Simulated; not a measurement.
# S4MnGa2, PBE0: a self-consistent calculation at fixed positions

Program: an electronic-structure code (development build), plane waves with its own PAW datasets. The cell is a known structure type with other elements put in, at an estimated volume. It was generated, and needn't be a real material.

## Input

Lengths are in Å, energies in eV and positions fractional. Keys for the starting density, mixing and convergence are left out.

```yaml
crystal:
  lattice:
    - [0.0, 5.466664, 0.0]
    - [5.466664, 0.0, 0.0]
    - [2.733332, 2.733332, -5.18158]
  atoms:
    - { symbol: S, position: [0.382, 0.361, 0.766] }
    - { symbol: S, position: [0.639, 0.148, 0.234] }
    - { symbol: S, position: [0.852, 0.873, 0.766] }
    - { symbol: S, position: [0.127, 0.618, 0.234] }
    - { symbol: Mn, position: [0.25, 0.75, 0.5] }
    - { symbol: Ga, position: [0.75, 0.25, 0.5] }
    - { symbol: Ga, position: [0.0, 0.0, 0.0] }
kpoints:
  mp_grid: { grid: [2, 2, 2], shift: [0, 0, 0] }
magnetization:
  spin_polarized: false
scf:
  occupations: { method: methfessel_paxton, width: 0.0263 }
hamiltonian:
  pseudopotentials: { kind: paw }
  xc: pbe0
basis:
  ecutwfc: 420
```

## Result

The hybrid ran on the mesh above. Its free energy and density were then corrected to a 4×4×4 mesh, by adding the change that a PBE run showed between the two meshes.

- Free energy: -15077.5636 eV per cell, -2153.9377 eV per atom (its zero depends on the PAW datasets)
- Valence electrons: 65
- k-points at the start of the run: 4
- Spin: not polarised

Electrons near each atom are the smooth valence density's integral over a sphere (radii in Å: S 1.32, Mn 1.40, Ga 1.40). The spheres may overlap, only waves up to 11 Å⁻¹ are summed, and the values aren't ionic charges.

| Atom | Electrons |
|---|---|
| S 1 | 5.37 |
| S 2 | 5.37 |
| S 3 | 5.37 |
| S 4 | 5.37 |
| Mn 5 | 14.18 |
| Ga 6 | 12.24 |
| Ga 7 | 12.23 |

Long-wave Fourier components of the smooth valence density, as its integral over the cell times exp(-iG·r), in electrons:

| h k l | d, Å | Re | Im |
|---|---|---|---|
| 0 0 1 | 5.182 | -11.1 | 0.00 |
| 0 1 0 | 4.835 | 10.5 | 1.01 |
| 0 1 1 | 4.835 | 10.5 | -1.01 |
| 1 0 0 | 4.835 | 10.5 | -1.01 |
| 1 0 1 | 4.835 | 10.5 | 1.01 |
| 1 1 1 | 3.865 | -11.7 | 0.00 |
| 1 -1 0 | 3.865 | -11.7 | 0.00 |
| 1 1 0 | 3.098 | 28.9 | 11.1 |
| 1 1 2 | 3.098 | 28.9 | -11.1 |
| 1 -1 1 | 3.098 | 28.9 | 11.1 |
| 1 -1 -1 | 3.098 | 28.9 | -11.1 |
| 0 1 2 | 2.920 | 8.90 | 1.84 |
| 0 1 -1 | 2.920 | 8.90 | -1.84 |
| 1 0 2 | 2.920 | 8.90 | -1.84 |

This state isn't known to be the ground state.
